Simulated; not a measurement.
# Cs8Si4As8N, PBE: a self-consistent calculation at fixed positions

Program: an electronic-structure code (development build), plane waves with its own PAW datasets. The cell is a crystal's, with a point defect. It was generated, and needn't be a real material.

## Input

Lengths are in Å, energies in eV and positions fractional. Keys for the starting density, mixing and convergence are left out.

```yaml
crystal:
  lattice:
    - [-7.238503, 3.798525, 9.6703]
    - [-0.000944, -7.603166, 0.001697]
    - [7.23853, 3.801763, 3.222181]
  atoms:
    - { symbol: Cs, position: [0.341912, 0.320149, 0.025666] }
    - { symbol: Cs, position: [0.806279, 0.823389, 0.514279] }
    - { symbol: Cs, position: [0.171334, 0.18983, 0.466394] }
    - { symbol: Cs, position: [0.679477, 0.690502, 0.972402] }
    - { symbol: Cs, position: [0.076828, 0.76635, 0.762635] }
    - { symbol: Cs, position: [0.579503, 0.276972, 0.285829] }
    - { symbol: Cs, position: [0.427221, 0.743782, 0.731126] }
    - { symbol: Cs, position: [0.933727, 0.25311, 0.225874] }
    - { symbol: Si, position: [0.359104, 0.893742, 0.391425] }
    - { symbol: Si, position: [0.868337, 0.356551, 0.879129] }
    - { symbol: Si, position: [0.126006, 0.631705, 0.153198] }
    - { symbol: Si, position: [0.624316, 0.144457, 0.628326] }
    - { symbol: As, position: [0.458475, 0.189925, 0.629437] }
    - { symbol: As, position: [0.953306, 0.723048, 0.141603] }
    - { symbol: As, position: [0.041463, 0.284884, 0.866294] }
    - { symbol: As, position: [0.558476, 0.813812, 0.377642] }
    - { symbol: As, position: [0.208834, 0.634239, 0.370409] }
    - { symbol: As, position: [0.705943, 0.126398, 0.887714] }
    - { symbol: As, position: [0.30181, 0.88416, 0.132914] }
    - { symbol: As, position: [0.776751, 0.366265, 0.617496] }
    - { symbol: "N", position: [0.924577, 0.325156, 0.700787] }
kpoints:
  mp_grid: { grid: [2, 3, 3], shift: [0.5, 0.0, 0.0] }
magnetization:
  spin_polarized: false
scf:
  occupations: { method: fermi_dirac }
  lower_state_search: "off"
hamiltonian:
  pseudopotentials: { kind: paw }
  xc: pbe
basis:
  ecutwfc: 420
```

## Result

- Free energy: -87147.2388 eV per cell, -4149.8685 eV per atom (its zero depends on the PAW datasets)
- Energy extrapolated to zero smearing: -87147.1510 eV per cell
- Valence electrons: 213
- k-points at the start of the run: 9
- Spin: not polarised

Electrons near each atom are the smooth valence density's integral over a sphere (radii in Å: Cs 1.40, Si 1.40, As 1.40, N 1.02). The spheres may overlap, only waves up to 11 Å⁻¹ are summed, and the values aren't ionic charges.

| Atom | Electrons |
|---|---|
| Cs 1 | 6.69 |
| Cs 2 | 6.71 |
| Cs 3 | 6.70 |
| Cs 4 | 6.70 |
| Cs 5 | 6.69 |
| Cs 6 | 6.71 |
| Cs 7 | 6.70 |
| Cs 8 | 6.70 |
| Si 9 | 3.67 |
| Si 10 | 4.15 |
| Si 11 | 3.54 |
| Si 12 | 3.76 |
| As 13 | 14.37 |
| As 14 | 14.03 |
| As 15 | 14.06 |
| As 16 | 14.07 |
| As 17 | 14.48 |
| As 18 | 14.17 |
| As 19 | 14.14 |
| As 20 | 14.30 |
| N 21 | 4.86 |

Long-wave Fourier components of the smooth valence density, as its integral over the cell times exp(-iG·r), in electrons:

| h k l | d, Å | Re | Im |
|---|---|---|---|
| 1 0 0 | 11.780 | 1.30 | 5.43 |
| 0 0 1 | 7.726 | -4.28 | 1.58 |
| 1 0 -1 | 7.238 | 47.5 | -2.08 |
| 0 1 -1 | 6.732 | -44.8 | 1.62 |
| 1 -1 0 | 6.731 | -46.8 | 1.34 |
| 0 1 0 | 6.389 | 4.24 | -5.23 |
| 1 -1 1 | 6.387 | 0.03 | -3.25 |
| 2 0 0 | 5.890 | 0.21 | -0.19 |
| 1 0 1 | 5.889 | -3.85 | 0.55 |
| 1 1 -1 | 5.421 | -4.22 | -1.11 |
| 2 -1 0 | 5.418 | -1.66 | 5.22 |
| 2 0 -1 | 5.283 | 3.39 | 0.70 |
| 1 1 0 | 4.918 | -3.94 | -3.66 |
| 2 -1 1 | 4.916 | -1.09 | -3.57 |

This state isn't known to be the ground state.
